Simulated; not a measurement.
# B4Ir4Eu, r2SCAN: a self-consistent calculation at fixed positions

Program: an electronic-structure code (development build), plane waves with its own PAW datasets. The cell is a crystal's, with a point defect. It was generated, and needn't be a real material.

## Input

Lengths are in Å, energies in eV and positions fractional. Keys for the starting density, mixing and convergence are left out.

```yaml
crystal:
  lattice:
    - [-0.01518, 4.497454, 2.93498]
    - [-0.020524, -4.504081, 2.945274]
    - [5.18423, 0.006366, -2.971806]
  atoms:
    - { symbol: B, position: [0.693525, 0.808103, 0.248998] }
    - { symbol: B, position: [0.021335, 0.43898, 0.30101] }
    - { symbol: B, position: [0.283442, 0.16213, 0.735878] }
    - { symbol: B, position: [0.914553, 0.530113, 0.719448] }
    - { symbol: Ir, position: [0.806407, 0.528093, 0.009207] }
    - { symbol: Ir, position: [0.039543, 0.783065, 0.516736] }
    - { symbol: Ir, position: [0.259158, 0.487796, 0.994205] }
    - { symbol: Ir, position: [0.944832, 0.202923, 0.491304] }
    - { symbol: Eu, position: [0.358551, 0.10555, 0.250263] }
kpoints:
  mp_grid: { grid: [4, 4, 4], shift: [0.0, 0.0, 0.0] }
magnetization:
  spin_polarized: false
scf:
  occupations: { method: fermi_dirac }
  lower_state_search: standard
hamiltonian:
  pseudopotentials: { kind: paw }
  xc: r2scan
basis:
  ecutwfc: 500
```

## Result

- Free energy: -57194.0738 eV per cell, -6354.8971 eV per atom (its zero depends on the PAW datasets)
- Energy extrapolated to zero smearing: -57194.0104 eV per cell
- Valence electrons: 97
- k-points at the start of the run: 36
- Spin: not polarised

Electrons near each atom are the smooth valence density's integral over a sphere (radii in Å: B 1.15, Ir 1.40, Eu 1.40). The spheres may overlap, only waves up to 11 Å⁻¹ are summed, and the values aren't ionic charges.

| Atom | Electrons |
|---|---|
| B 1 | 3.64 |
| B 2 | 3.52 |
| B 3 | 3.77 |
| B 4 | 3.39 |
| Ir 5 | 16.50 |
| Ir 6 | 17.00 |
| Ir 7 | 16.44 |
| Ir 8 | 17.02 |
| Eu 9 | 14.76 |

Long-wave Fourier components of the smooth valence density, as its integral over the cell times exp(-iG·r), in electrons:

| h k l | d, Å | Re | Im |
|---|---|---|---|
| 0 0 1 | 5.166 | -1.23 | -13.0 |
| 1 -1 0 | 4.501 | -2.35 | -12.9 |
| 0 1 -1 | 4.467 | -24.7 | 10.8 |
| 1 0 -1 | 4.457 | -16.8 | -10.3 |
| 0 1 0 | 4.429 | -11.6 | -6.22 |
| 1 0 0 | 4.424 | 23.6 | -8.56 |
| 1 -1 1 | 3.396 | -4.57 | 0.59 |
| 1 -1 -1 | 3.392 | 6.90 | -0.35 |
| 1 1 -1 | 2.940 | -10.9 | -8.81 |
| 0 1 -2 | 2.837 | -23.6 | 6.55 |
| 1 0 -2 | 2.834 | 23.9 | 7.79 |
| 0 1 1 | 2.809 | -28.0 | -5.74 |
| 1 0 1 | 2.808 | -19.6 | 4.49 |
| 1 -2 1 | 2.594 | 6.52 | -5.52 |

This state isn't known to be the ground state.
